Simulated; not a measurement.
# C2Sb2Sr, a composed functional: a self-consistent calculation at fixed positions

Program: an electronic-structure code (development build), plane waves with its own PAW datasets. The cell is a known structure type with other elements put in, then strained and with its atoms displaced. It was generated, and needn't be a real material.

## Input

Lengths are in Å, energies in eV and positions fractional. Keys for the starting density, mixing and convergence are left out.

```yaml
crystal:
  lattice:
    - [4.367353, 0.015722, 0.034209]
    - [-2.170061, 3.85334, -0.123164]
    - [0.056991, -0.204024, 7.25497]
  atoms:
    - { symbol: C, position: [0.347035, 0.656649, 0.62427] }
    - { symbol: C, position: [0.673641, 0.337694, 0.369178] }
    - { symbol: Sb, position: [0.334947, 0.671722, 0.255153] }
    - { symbol: Sb, position: [0.674379, 0.337106, 0.752994] }
    - { symbol: Sr, position: [0.011805, 0.981822, 0.002979] }
kpoints:
  mp_grid: { grid: [5, 5, 3], shift: [0.5, 0.0, 0.5] }
magnetization:
  spin_polarized: false
scf:
  occupations: { method: cold, width: 0.0109 }
  lower_state_search: "off"
hamiltonian:
  pseudopotentials: { kind: paw }
  xc:
    exchange: { pbe: { weight: 1.0, kappa: 0.647, mu: 0.1129 } }
    correlation: pbesol
basis:
  ecutwfc: 420
```

## Result

- Free energy: -16761.9890 eV per cell, -3352.3978 eV per atom (its zero depends on the PAW datasets)
- Energy extrapolated to zero smearing: -16761.9890 eV per cell
- Valence electrons: 48
- k-points at the start of the run: 38
- Spin: not polarised

Electrons near each atom are the smooth valence density's integral over a sphere (radii in Å: C 1.06, Sb 1.40, Sr 1.40). The spheres may overlap, only waves up to 11 Å⁻¹ are summed, and the values aren't ionic charges.

| Atom | Electrons |
|---|---|
| C 1 | 3.08 |
| C 2 | 3.08 |
| Sb 3 | 13.00 |
| Sb 4 | 13.00 |
| Sr 5 | 8.16 |

Long-wave Fourier components of the smooth valence density, as its integral over the cell times exp(-iG·r), in electrons:

| h k l | d, Å | Re | Im |
|---|---|---|---|
| 0 0 1 | 7.246 | 3.15 | -0.25 |
| 0 1 0 | 3.857 | -7.65 | 0.91 |
| 1 0 0 | 3.813 | -7.18 | 0.05 |
| 1 -1 0 | 3.788 | -7.58 | -0.90 |
| 0 0 2 | 3.623 | -14.8 | 0.82 |
| 0 1 -1 | 3.486 | -6.76 | 0.75 |
| 1 -1 1 | 3.415 | 20.1 | -1.45 |
| 1 0 -1 | 3.393 | 21.0 | -0.26 |
| 1 0 1 | 3.356 | -6.80 | 0.23 |
| 0 1 1 | 3.329 | 20.6 | -0.43 |
| 1 -1 -1 | 3.301 | -6.55 | -1.74 |
| 0 1 -2 | 2.717 | 9.02 | 0.88 |
| 1 -1 2 | 2.674 | 15.5 | -1.46 |
| 1 0 -2 | 2.644 | 14.7 | -0.30 |

This state isn't known to be the ground state.
